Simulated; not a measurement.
# DyAg2In, PBE: a self-consistent calculation at fixed positions

Program: an electronic-structure code (development build), plane waves with its own PAW datasets. The cell is a slab in vacuum. It was generated, and needn't be a real material.

## Input

Lengths are in Å, energies in eV and positions fractional. Keys for the starting density, mixing and convergence are left out.

```yaml
crystal:
  lattice:
    - [4.906692, 0.0, 0.0]
    - [2.452858, 4.249732, 0.0]
    - [0.0, 0.0, 12.070157]
  atoms:
    - { symbol: Dy, position: [0.32618, 0.174184, 0.288875] }
    - { symbol: Ag, position: [0.287521, 0.26643, 0.066325] }
    - { symbol: Ag, position: [0.931946, 0.939878, 0.216973] }
    - { symbol: In, position: [0.659643, 0.625839, 0.12736] }
kpoints:
  mp_grid: { grid: [4, 4, 1], shift: [0.0, 0.0, 0.0] }
magnetization:
  spin_polarized: false
scf:
  occupations: { method: fermi_dirac }
  lower_state_search: "off"
hamiltonian:
  pseudopotentials: { kind: paw }
  xc: pbe
basis:
  ecutwfc: 420
```

## Result

- Free energy: -31379.3766 eV per cell, -7844.8441 eV per atom (its zero depends on the PAW datasets)
- Energy extrapolated to zero smearing: -31378.9547 eV per cell
- Valence electrons: 71
- k-points at the start of the run: 10
- Spin: not polarised

Electrons near each atom are the smooth valence density's integral over a sphere (radii in Å: Dy 1.40, Ag 1.40, In 1.40). The spheres may overlap, only waves up to 11 Å⁻¹ are summed, and the values aren't ionic charges.

| Atom | Electrons |
|---|---|
| Dy 1 | 17.97 |
| Ag 2 | 18.04 |
| Ag 3 | 18.12 |
| In 4 | 11.46 |

Long-wave Fourier components of the smooth valence density, as its integral over the cell times exp(-iG·r), in electrons:

| h k l | d, Å | Re | Im |
|---|---|---|---|
| 0 0 1 | 12.070 | 24.9 | -53.2 |
| 0 0 2 | 6.035 | -20.0 | -22.5 |
| 0 1 0 | 4.250 | 13.0 | -16.3 |
| 1 0 0 | 4.250 | -1.78 | -13.9 |
| 1 1 0 | 4.249 | -21.2 | 6.80 |
| 0 0 3 | 4.023 | -0.79 | 3.04 |
| 0 1 1 | 4.008 | -13.5 | -19.7 |
| 0 1 -1 | 4.008 | 4.09 | 10.3 |
| 1 0 1 | 4.008 | -9.31 | -5.02 |
| 1 0 -1 | 4.008 | 4.81 | -1.79 |
| 1 1 1 | 4.008 | -2.55 | 12.0 |
| 1 1 -1 | 4.008 | -14.7 | -11.2 |
| 0 1 2 | 3.475 | -14.7 | 1.68 |
| 0 1 -2 | 3.475 | -21.7 | -7.94 |

This state isn't known to be the ground state.
